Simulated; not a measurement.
# Ti6C4Al2, PBE: a self-consistent calculation at fixed positions

Program: an electronic-structure code (development build), plane waves with its own PAW datasets. The cell is strained, with displaced atoms. It was generated, and needn't be a real material.

## Input

Lengths are in Å, energies in eV and positions fractional. Keys for the starting density, mixing and convergence are left out.

```yaml
crystal:
  lattice:
    - [1.531211, 2.662104, 0.024018]
    - [-1.446348, 2.613109, 0.006044]
    - [0.109585, 0.105821, 18.611869]
  atoms:
    - { symbol: Ti, position: [0.006551, 0.988976, 0.998222] }
    - { symbol: Ti, position: [0.99325, 0.008797, 0.501788] }
    - { symbol: C, position: [0.332128, 0.344001, 0.572014] }
    - { symbol: C, position: [0.65905, 0.660697, 0.070062] }
    - { symbol: C, position: [0.342366, 0.330109, 0.931895] }
    - { symbol: C, position: [0.675625, 0.651207, 0.429436] }
    - { symbol: Ti, position: [0.347357, 0.333503, 0.127173] }
    - { symbol: Ti, position: [0.66209, 0.662839, 0.630269] }
    - { symbol: Ti, position: [0.324791, 0.346605, 0.370139] }
    - { symbol: Ti, position: [0.666837, 0.67046, 0.870278] }
    - { symbol: Al, position: [0.002588, 0.005681, 0.25129] }
    - { symbol: Al, position: [0.008783, 0.990012, 0.750469] }
kpoints:
  mp_grid: { grid: [7, 7, 1], shift: [0.0, 0.5, 0.5] }
magnetization:
  spin_polarized: false
scf:
  occupations: { method: fermi_dirac }
  lower_state_search: "off"
hamiltonian:
  pseudopotentials: { kind: paw }
  xc: pbe
basis:
  ecutwfc: 420
```

## Result

- Free energy: -17085.7028 eV per cell, -1423.8086 eV per atom (its zero depends on the PAW datasets)
- Energy extrapolated to zero smearing: -17085.6413 eV per cell
- Valence electrons: 94
- k-points at the start of the run: 25
- Spin: not polarised

Electrons near each atom are the smooth valence density's integral over a sphere (radii in Å: Ti 1.40, C 1.06, Al 1.40). The spheres may overlap, only waves up to 11 Å⁻¹ are summed, and the values aren't ionic charges.

| Atom | Electrons |
|---|---|
| Ti 1 | 11.63 |
| Ti 2 | 11.53 |
| C 3 | 4.05 |
| C 4 | 4.05 |
| C 5 | 4.05 |
| C 6 | 4.01 |
| Ti 7 | 11.50 |
| Ti 8 | 11.49 |
| Ti 9 | 11.45 |
| Ti 10 | 11.41 |
| Al 11 | 2.15 |
| Al 12 | 2.17 |

Long-wave Fourier components of the smooth valence density, as its integral over the cell times exp(-iG·r), in electrons:

| h k l | d, Å | Re | Im |
|---|---|---|---|
| 0 0 1 | 18.610 | 0.21 | 0.41 |
| 0 0 2 | 9.305 | 24.7 | -0.06 |
| 0 0 3 | 6.203 | 0.75 | 0.25 |
| 0 0 4 | 4.652 | -18.3 | -0.53 |
| 0 0 5 | 3.722 | -0.38 | 0.49 |
| 0 0 6 | 3.102 | 9.66 | 0.41 |
| 0 0 7 | 2.659 | -0.51 | 1.79 |
| 1 1 0 | 2.636 | -2.30 | 0.34 |
| 1 0 0 | 2.629 | -3.98 | 0.09 |
| 1 1 1 | 2.614 | 13.3 | 0.28 |
| 1 0 1 | 2.608 | -13.8 | -0.18 |
| 1 1 -1 | 2.606 | -13.4 | 0.85 |
| 1 0 -1 | 2.597 | 12.2 | -0.33 |
| 0 1 0 | 2.557 | -4.29 | 0.28 |

This state isn't known to be the ground state.
